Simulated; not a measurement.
# F6Rb2Ir, PBE: a self-consistent calculation at fixed positions

Program: an electronic-structure code (development build), plane waves with its own PAW datasets. The cell is a known structure type with other elements put in, then strained and with its atoms displaced. It was generated, and needn't be a real material.

## Input

Lengths are in Å, energies in eV and positions fractional. Keys for the starting density, mixing and convergence are left out.

```yaml
crystal:
  lattice:
    - [6.029646, -0.069477, -0.091526]
    - [-3.074992, 5.361846, 0.039843]
    - [-0.07353, -0.005491, 4.715843]
  atoms:
    - { symbol: F, position: [0.14871, 0.835115, 0.256366] }
    - { symbol: F, position: [0.166938, 0.315468, 0.237905] }
    - { symbol: F, position: [0.662227, 0.827064, 0.213828] }
    - { symbol: F, position: [0.810333, 0.150246, 0.796864] }
    - { symbol: F, position: [0.322602, 0.156921, 0.748494] }
    - { symbol: F, position: [0.832629, 0.666026, 0.760987] }
    - { symbol: Rb, position: [0.332725, 0.673444, 0.696138] }
    - { symbol: Rb, position: [0.660411, 0.321594, 0.266967] }
    - { symbol: Ir, position: [0.976338, 0.992048, 0.971794] }
kpoints:
  mp_grid: { grid: [4, 4, 4], shift: [0.0, 0.0, 0.0] }
magnetization:
  spin_polarized: false
scf:
  occupations: { method: fermi_dirac }
  lower_state_search: "off"
hamiltonian:
  pseudopotentials: { kind: paw }
  xc: pbe
basis:
  ecutwfc: 420
```

## Result

- Free energy: -23322.3255 eV per cell, -2591.3695 eV per atom (its zero depends on the PAW datasets)
- Energy extrapolated to zero smearing: -23322.1977 eV per cell
- Valence electrons: 77
- k-points at the start of the run: 36
- Spin: not polarised

Electrons near each atom are the smooth valence density's integral over a sphere (radii in Å: F 0.96, Rb 1.40, Ir 1.40). The spheres may overlap, only waves up to 11 Å⁻¹ are summed, and the values aren't ionic charges.

| Atom | Electrons |
|---|---|
| F 1 | 6.63 |
| F 2 | 6.63 |
| F 3 | 6.66 |
| F 4 | 6.72 |
| F 5 | 6.63 |
| F 6 | 6.66 |
| Rb 7 | 7.46 |
| Rb 8 | 7.45 |
| Ir 9 | 15.91 |

Long-wave Fourier components of the smooth valence density, as its integral over the cell times exp(-iG·r), in electrons:

| h k l | d, Å | Re | Im |
|---|---|---|---|
| 0 1 0 | 5.326 | 15.7 | 0.93 |
| 1 -1 0 | 5.297 | 14.3 | 0.32 |
| 1 0 0 | 5.194 | 13.1 | 2.28 |
| 0 0 1 | 4.714 | 14.0 | 1.78 |
| 1 -1 -1 | 3.567 | 11.2 | 2.16 |
| 1 0 -1 | 3.540 | 14.0 | 4.35 |
| 0 1 -1 | 3.535 | 12.6 | -3.08 |
| 0 1 1 | 3.525 | 13.2 | 1.33 |
| 1 -1 1 | 3.478 | 13.4 | 3.81 |
| 1 0 1 | 3.443 | 9.80 | 6.59 |
| 1 -2 0 | 3.090 | 7.67 | 0.68 |
| 1 1 0 | 3.029 | 6.88 | 2.42 |
| 2 -1 0 | 3.013 | 7.09 | -0.77 |
| 0 2 0 | 2.663 | -10.5 | -0.83 |

This state isn't known to be the ground state.
